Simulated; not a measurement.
# Cl8Ba4, PBE: a self-consistent calculation at fixed positions

Program: an electronic-structure code (development build), plane waves with its own PAW datasets. The cell is a known structure type with other elements put in, then strained and with its atoms displaced. It was generated, and needn't be a real material.

## Input

Lengths are in Å, energies in eV and positions fractional. Keys for the starting density, mixing and convergence are left out.

```yaml
crystal:
  lattice:
    - [7.894807, -0.014935, -0.02377]
    - [-0.008944, 4.785391, 0.060238]
    - [-0.028489, 0.120562, 9.429666]
  atoms:
    - { symbol: Cl, position: [0.043514, 0.235428, 0.841934] }
    - { symbol: Cl, position: [0.478814, 0.740656, 0.33127] }
    - { symbol: Cl, position: [0.529572, 0.246199, 0.648609] }
    - { symbol: Cl, position: [0.99291, 0.758482, 0.154202] }
    - { symbol: Ba, position: [0.240627, 0.25193, 0.11026] }
    - { symbol: Ba, position: [0.268322, 0.743596, 0.622284] }
    - { symbol: Ba, position: [0.760495, 0.25799, 0.391574] }
    - { symbol: Ba, position: [0.757929, 0.797686, 0.888289] }
    - { symbol: Cl, position: [0.151565, 0.271964, 0.421093] }
    - { symbol: Cl, position: [0.350377, 0.752858, 0.914648] }
    - { symbol: Cl, position: [0.631358, 0.249842, 0.063227] }
    - { symbol: Cl, position: [0.848193, 0.752303, 0.567043] }
kpoints:
  mp_grid: { grid: [3, 4, 2], shift: [0.0, 0.5, 0.5] }
magnetization:
  spin_polarized: false
scf:
  occupations: { method: cold, width: 0.0224 }
  lower_state_search: "off"
hamiltonian:
  pseudopotentials: { kind: paw }
  xc: pbe
basis:
  ecutwfc: 420
```

## Result

- Free energy: -32464.6003 eV per cell, -2705.3834 eV per atom (its zero depends on the PAW datasets)
- Energy extrapolated to zero smearing: -32464.6003 eV per cell
- Valence electrons: 96
- k-points at the start of the run: 12
- Spin: not polarised

Electrons near each atom are the smooth valence density's integral over a sphere (radii in Å: Cl 1.28, Ba 1.40). The spheres may overlap, only waves up to 11 Å⁻¹ are summed, and the values aren't ionic charges.

| Atom | Electrons |
|---|---|
| Cl 1 | 6.24 |
| Cl 2 | 6.21 |
| Cl 3 | 6.24 |
| Cl 4 | 6.23 |
| Ba 5 | 7.35 |
| Ba 6 | 7.33 |
| Ba 7 | 7.33 |
| Ba 8 | 7.32 |
| Cl 9 | 6.26 |
| Cl 10 | 6.28 |
| Cl 11 | 6.26 |
| Cl 12 | 6.27 |

Long-wave Fourier components of the smooth valence density, as the integral over the cell of the density times exp(-iG·r), in electrons:

| h k l | d, Å | Re | Im |
|---|---|---|---|
| 0 0 1 | 9.427 | 0.42 | 0.59 |
| 1 0 0 | 7.895 | -0.33 | -1.59 |
| 1 0 -1 | 6.071 | 0.68 | -0.75 |
| 1 0 1 | 6.035 | 0.89 | -2.78 |
| 0 1 0 | 4.784 | 1.23 | -0.21 |
| 0 0 2 | 4.714 | 8.13 | 0.67 |
| 0 1 1 | 4.311 | -3.65 | 2.28 |
| 0 1 -1 | 4.223 | 8.87 | -1.85 |
| 1 -1 0 | 4.098 | 0.74 | 2.51 |
| 1 1 0 | 4.085 | 0.38 | 1.65 |
| 1 0 -2 | 4.058 | 5.54 | 1.29 |
| 1 0 2 | 4.037 | -5.09 | 3.64 |
| 2 0 0 | 3.947 | -7.10 | -1.05 |
| 1 -1 -1 | 3.793 | 4.34 | 0.24 |

This state isn't known to be the ground state.
